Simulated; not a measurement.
# KCrF6Cs2, r2SCAN: a self-consistent calculation at fixed positions

Program: an electronic-structure code (development build), plane waves with its own PAW datasets. The cell is a slab in vacuum. It was generated, and needn't be a real material.

## Input

Lengths are in Å, energies in eV and positions fractional. Keys for the starting density, mixing and convergence are left out.

```yaml
crystal:
  lattice:
    - [6.36688, 0.0, 0.0]
    - [0.080514, -8.908953, 0.0]
    - [0.0, 0.0, 18.96105621]
  atoms:
    - { symbol: K, position: [0.570754, 0.89328, 0.545681] }
    - { symbol: Cr, position: [0.608232, 0.388454, 0.55171274] }
    - { symbol: F, position: [0.792301, 0.387959, 0.47705633] }
    - { symbol: F, position: [0.324976, 0.873681, 0.45272499] }
    - { symbol: F, position: [0.888054, 0.89648, 0.44828726] }
    - { symbol: F, position: [0.380762, 0.384021, 0.48308884] }
    - { symbol: F, position: [0.595444, 0.615372, 0.54661518] }
    - { symbol: F, position: [0.596415, 0.175139, 0.54195285] }
    - { symbol: Cs, position: [0.105895, 0.648141, 0.54589706] }
    - { symbol: Cs, position: [0.093254, 0.144915, 0.54754547] }
kpoints:
  mp_grid: { grid: [3, 2, 1], shift: [0.0, 0.0, 0.0] }
magnetization:
  spin_polarized: false
scf:
  occupations: { method: fermi_dirac }
  lower_state_search: "off"
hamiltonian:
  pseudopotentials: { kind: paw }
  xc: r2scan
efield:
  axis: 3
  dipole_correction: true
basis:
  ecutwfc: 500
```

## Result

- Free energy: -21157.3028 eV per cell, -2115.7303 eV per atom (its zero depends on the PAW datasets)
- Energy extrapolated to zero smearing: -21157.1492 eV per cell
- Valence electrons: 83
- k-points at the start of the run: 4
- Spin: not polarised

Electrons near each atom are the smooth valence density's integral over a sphere (radii in Å: K 1.40, Cr 1.40, F 0.96, Cs 1.40). The spheres may overlap, only waves up to 11 Å⁻¹ are summed, and the values aren't ionic charges.

| Atom | Electrons |
|---|---|
| K 1 | 7.90 |
| Cr 2 | 13.64 |
| F 3 | 6.67 |
| F 4 | 6.61 |
| F 5 | 6.57 |
| F 6 | 6.66 |
| F 7 | 6.69 |
| F 8 | 6.71 |
| Cs 9 | 6.66 |
| Cs 10 | 6.66 |

Long-wave Fourier components of the smooth valence density, as its integral over the cell times exp(-iG·r), in electrons:

| h k l | d, Å | Re | Im |
|---|---|---|---|
| 0 0 1 | 18.961 | -78.7 | 9.19 |
| 0 0 2 | 9.480 | 66.9 | -16.4 |
| 0 1 0 | 8.909 | -5.41 | -4.58 |
| 0 1 1 | 8.063 | 8.75 | 0.63 |
| 0 1 -1 | 8.063 | 2.10 | 8.65 |
| 0 1 2 | 6.492 | -11.5 | 2.38 |
| 0 1 -2 | 6.492 | 0.52 | -12.1 |
| 1 0 0 | 6.367 | -17.9 | 11.2 |
| 0 0 3 | 6.320 | -50.0 | 20.2 |
| 1 0 1 | 6.035 | 14.0 | -16.1 |
| 1 0 -1 | 6.035 | 20.5 | -5.22 |
| 1 0 2 | 5.285 | -9.25 | 19.4 |
| 1 0 -2 | 5.285 | -21.5 | -1.11 |
| 1 1 0 | 5.202 | 14.9 | -0.40 |

This state isn't known to be the ground state.
